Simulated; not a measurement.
# Se4Os3, PBE: a self-consistent calculation at fixed positions

Program: an electronic-structure code (development build), plane waves with its own PAW datasets. The cell is a known structure type with other elements put in, then strained and with its atoms displaced. It was generated, and needn't be a real material.

## Input

Lengths are in Å, energies in eV and positions fractional. Keys for the starting density, mixing and convergence are left out.

```yaml
crystal:
  lattice:
    - [-0.00606, 3.615339, -0.002544]
    - [6.351585, -0.010623, 0.003183]
    - [-2.999739, 1.816727, -5.777541]
  atoms:
    - { symbol: Se, position: [0.376277, 0.929838, 0.211264] }
    - { symbol: Se, position: [0.620693, 0.048889, 0.781594] }
    - { symbol: Os, position: [0.243475, 0.797696, 0.513292] }
    - { symbol: Os, position: [0.741562, 0.208548, 0.500681] }
    - { symbol: Se, position: [0.858214, 0.470982, 0.287117] }
    - { symbol: Se, position: [0.148567, 0.520381, 0.727649] }
    - { symbol: Os, position: [0.525046, 0.499563, 0.992659] }
kpoints:
  mp_grid: { grid: [5, 3, 3], shift: [0.5, 0.0, 0.5] }
magnetization:
  spin_polarized: false
scf:
  occupations: { method: fermi_dirac }
  lower_state_search: "off"
hamiltonian:
  pseudopotentials: { kind: paw }
  xc: pbe
basis:
  ecutwfc: 420
```

## Result

- Free energy: -56027.9968 eV per cell, -8003.9995 eV per atom (its zero depends on the PAW datasets)
- Energy extrapolated to zero smearing: -56027.9232 eV per cell
- Valence electrons: 112
- k-points at the start of the run: 23
- Spin: not polarised

Electrons near each atom are the smooth valence density's integral over a sphere (radii in Å: Se 1.40, Os 1.40). The spheres may overlap, only waves up to 11 Å⁻¹ are summed, and the values aren't ionic charges.

| Atom | Electrons |
|---|---|
| Se 1 | 15.24 |
| Se 2 | 15.29 |
| Os 3 | 14.87 |
| Os 4 | 14.88 |
| Se 5 | 15.12 |
| Se 6 | 15.23 |
| Os 7 | 14.92 |

Long-wave Fourier components of the smooth valence density, as its integral over the cell times exp(-iG·r), in electrons:

| h k l | d, Å | Re | Im |
|---|---|---|---|
| 0 0 1 | 5.775 | -12.6 | 2.19 |
| 0 1 0 | 5.636 | -7.66 | 0.81 |
| 0 1 -1 | 5.493 | -14.6 | 0.92 |
| 1 0 1 | 3.452 | -13.4 | -0.54 |
| 1 0 0 | 3.449 | -12.8 | 1.17 |
| 0 1 1 | 3.337 | -2.73 | 1.05 |
| 0 1 -2 | 3.248 | -9.09 | 3.04 |
| 0 2 -1 | 3.174 | 4.37 | -2.68 |
| 1 -1 1 | 3.146 | 3.06 | 0.96 |
| 1 1 0 | 3.137 | 7.52 | -1.75 |
| 0 0 2 | 2.887 | -12.5 | 0.23 |
| 0 2 0 | 2.818 | 28.9 | 3.72 |
| 1 -1 0 | 2.779 | -41.6 | -0.63 |
| 1 1 1 | 2.776 | -43.3 | -1.97 |

This state isn't known to be the ground state.
